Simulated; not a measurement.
# Mn6S12Cs12, a composed functional: a self-consistent calculation at fixed positions

Program: an electronic-structure code (development build), plane waves with its own PAW datasets. The cell is a slab in vacuum. It was generated, and needn't be a real material.

## Input

Lengths are in Å, energies in eV and positions fractional. Keys for the starting density, mixing and convergence are left out.

```yaml
crystal:
  lattice:
    - [16.657933, 0.0, 0.0]
    - [-2.189402, 8.344829, 0.0]
    - [0.0, 0.0, 24.10489157]
  atoms:
    - { symbol: Mn, position: [0.036634, 0.953967, 0.3917785] }
    - { symbol: Mn, position: [0.657829, 0.381562, 0.50664101] }
    - { symbol: Mn, position: [0.248362, 0.749039, 0.60686848] }
    - { symbol: Mn, position: [0.551468, 0.453791, 0.38799802] }
    - { symbol: Mn, position: [0.146443, 0.863568, 0.50069582] }
    - { symbol: Mn, position: [0.758259, 0.261928, 0.60170256] }
    - { symbol: S, position: [0.696291, 0.398019, 0.40005458] }
    - { symbol: S, position: [0.277773, 0.804074, 0.50185921] }
    - { symbol: S, position: [0.88935, 0.211153, 0.60561131] }
    - { symbol: S, position: [0.914647, 0.001974, 0.40229032] }
    - { symbol: S, position: [0.508855, 0.404589, 0.50409977] }
    - { symbol: S, position: [0.118359, 0.817303, 0.6029549] }
    - { symbol: S, position: [0.546804, 0.715696, 0.35322411] }
    - { symbol: S, position: [0.163251, 0.138, 0.46226764] }
    - { symbol: S, position: [0.744363, 0.491283, 0.57265316] }
    - { symbol: S, position: [0.036101, 0.690147, 0.44263495] }
    - { symbol: S, position: [0.661308, 0.108281, 0.54916138] }
    - { symbol: S, position: [0.244866, 0.493098, 0.64232166] }
    - { symbol: Cs, position: [0.104938, 0.373365, 0.35262552] }
    - { symbol: Cs, position: [0.712957, 0.793117, 0.45395569] }
    - { symbol: Cs, position: [0.323932, 0.198933, 0.5674969] }
    - { symbol: Cs, position: [0.488454, 0.008826, 0.43707319] }
    - { symbol: Cs, position: [0.107332, 0.434681, 0.54047083] }
    - { symbol: Cs, position: [0.692467, 0.852939, 0.64737448] }
    - { symbol: Cs, position: [0.261995, 0.937846, 0.36400006] }
    - { symbol: Cs, position: [0.856225, 0.324665, 0.46401099] }
    - { symbol: Cs, position: [0.476121, 0.751439, 0.57317244] }
    - { symbol: Cs, position: [0.338475, 0.482513, 0.42477733] }
    - { symbol: Cs, position: [0.926803, 0.877713, 0.52424347] }
    - { symbol: Cs, position: [0.531418, 0.294317, 0.63845843] }
kpoints:
  mp_grid: { grid: [2, 2, 1], shift: [0.5, 0.0, 0.0] }
magnetization:
  spin_polarized: false
scf:
  occupations: { method: fermi_dirac }
  lower_state_search: "off"
hamiltonian:
  pseudopotentials: { kind: paw }
  xc: { exchange: r2scan, correlation: pbesol }
efield:
  axis: 3
  dipole_correction: true
basis:
  ecutwfc: 500
```

## Result

- Free energy: -102709.1690 eV per cell, -3423.6390 eV per atom (its zero depends on the PAW datasets)
- Energy extrapolated to zero smearing: -102708.8581 eV per cell
- Valence electrons: 270
- k-points at the start of the run: 2
- Spin: not polarised

Electrons near each atom are the smooth valence density's integral over a sphere (radii in Å: Mn 1.40, S 1.32, Cs 1.40). The spheres may overlap, only waves up to 11 Å⁻¹ are summed, and the values aren't ionic charges.

| Atom | Electrons |
|---|---|
| Mn 1 | 14.12 |
| Mn 2 | 14.22 |
| Mn 3 | 14.09 |
| Mn 4 | 13.88 |
| Mn 5 | 14.13 |
| Mn 6 | 14.58 |
| S 7 | 5.18 |
| S 8 | 5.31 |
| S 9 | 5.20 |
| S 10 | 5.35 |
| S 11 | 5.25 |
| S 12 | 5.22 |
| S 13 | 5.18 |
| S 14 | 5.25 |
| S 15 | 5.51 |
| S 16 | 5.25 |
| S 17 | 5.38 |
| S 18 | 5.21 |
| Cs 19 | 6.68 |
| Cs 20 | 6.68 |
| Cs 21 | 6.69 |
| Cs 22 | 6.68 |
| Cs 23 | 6.70 |
| Cs 24 | 6.68 |
| Cs 25 | 6.68 |
| Cs 26 | 6.70 |
| Cs 27 | 6.68 |
| Cs 28 | 6.68 |
| Cs 29 | 6.71 |
| Cs 30 | 6.69 |

Long-wave Fourier components of the smooth valence density, as its integral over the cell times exp(-iG·r), in electrons:

| h k l | d, Å | Re | Im |
|---|---|---|---|
| 0 0 1 | 24.105 | -225 | 0.48 |
| 1 0 0 | 16.113 | -5.26 | -2.00 |
| 1 0 1 | 13.396 | -4.01 | -5.63 |
| 1 0 -1 | 13.396 | 8.34 | 6.38 |
| 0 0 2 | 12.052 | 119 | -1.59 |
| 1 0 2 | 9.651 | 10.7 | 10.4 |
| 1 0 -2 | 9.651 | -2.06 | -4.74 |
| 0 1 0 | 8.345 | -3.08 | -0.16 |
| 1 -1 0 | 8.322 | -7.42 | -32.8 |
| 2 0 0 | 8.056 | -19.6 | -48.9 |
| 0 0 3 | 8.035 | -11.9 | 3.17 |
| 0 1 1 | 7.886 | 5.05 | -1.92 |
| 0 1 -1 | 7.886 | -1.57 | 2.93 |
| 1 -1 1 | 7.867 | 0.37 | 1.74 |

This state isn't known to be the ground state.
